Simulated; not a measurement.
# Te6Au4Ti2, r2SCAN: a self-consistent calculation at fixed positions

Program: an electronic-structure code (development build), plane waves with its own PAW datasets. The cell is a known structure type with other elements put in, at an estimated volume. It was generated, and needn't be a real material.

## Input

Lengths are in Å, energies in eV and positions fractional. Keys for the starting density, mixing and convergence are left out.

```yaml
crystal:
  lattice:
    - [0.0, 4.132314, 0.0]
    - [10.268853, -2.066157, 0.0]
    - [0.757202, 0.0, -7.327322]
  atoms:
    - { symbol: Te, position: [0.418, 0.836, 0.86962] }
    - { symbol: Te, position: [0.582, 0.164, 0.13038] }
    - { symbol: Te, position: [0.08798, 0.17596, 0.67275] }
    - { symbol: Te, position: [0.91202, 0.82404, 0.32725] }
    - { symbol: Au, position: [0.95531, 0.91062, 0.6541] }
    - { symbol: Au, position: [0.04469, 0.08938, 0.3459] }
    - { symbol: Au, position: [0.28681, 0.57362, 0.92889] }
    - { symbol: Au, position: [0.71319, 0.42638, 0.07111] }
    - { symbol: Ti, position: [0.35326, 0.70652, 0.5601] }
    - { symbol: Ti, position: [0.64674, 0.29348, 0.4399] }
    - { symbol: Te, position: [0.24751, 0.49502, 0.2908] }
    - { symbol: Te, position: [0.75249, 0.50498, 0.7092] }
kpoints:
  mp_grid: { grid: [5, 2, 3], shift: [0.5, 0.0, 0.5] }
magnetization:
  spin_polarized: false
scf:
  occupations: { method: methfessel_paxton, width: 0.0328 }
  lower_state_search: "off"
hamiltonian:
  pseudopotentials: { kind: paw }
  xc: r2scan
basis:
  ecutwfc: 500
```

## Result

- Free energy: -99635.8465 eV per cell, -8302.9872 eV per atom (its zero depends on the PAW datasets)
- Energy extrapolated to zero smearing: -99635.8465 eV per cell
- Valence electrons: 196
- k-points at the start of the run: 16
- Spin: not polarised

Electrons near each atom are the smooth valence density's integral over a sphere (radii in Å: Te 1.40, Au 1.40, Ti 1.40). The spheres may overlap, only waves up to 11 Å⁻¹ are summed, and the values aren't ionic charges.

| Atom | Electrons |
|---|---|
| Te 1 | 14.20 |
| Te 2 | 14.20 |
| Te 3 | 14.18 |
| Te 4 | 14.18 |
| Au 5 | 18.04 |
| Au 6 | 18.04 |
| Au 7 | 18.06 |
| Au 8 | 18.06 |
| Ti 9 | 10.62 |
| Ti 10 | 10.62 |
| Te 11 | 14.18 |
| Te 12 | 14.18 |

Long-wave Fourier components of the smooth valence density, as its integral over the cell times exp(-iG·r), in electrons:

| h k l | d, Å | Re | Im |
|---|---|---|---|
| 0 1 0 | 10.214 | -8.92 | 0.00 |
| 0 0 1 | 7.327 | -9.43 | 0.00 |
| 0 1 1 | 6.267 | -52.1 | 0.00 |
| 0 1 -1 | 5.684 | -2.27 | 0.00 |
| 0 2 0 | 5.107 | 14.3 | 0.00 |
| 0 2 1 | 4.408 | 10.9 | 0.00 |
| 1 0 0 | 4.050 | 10.4 | 0.00 |
| 1 -1 0 | 4.050 | 10.4 | 0.00 |
| 0 2 -1 | 4.001 | 20.7 | 0.00 |
| 0 0 2 | 3.664 | -13.5 | 0.00 |
| 1 0 1 | 3.576 | -25.4 | 0.00 |
| 1 -1 -1 | 3.576 | -25.4 | 0.00 |
| 0 1 2 | 3.567 | -32.8 | 0.00 |
| 1 1 0 | 3.533 | 46.3 | 0.00 |

This state isn't known to be the ground state.
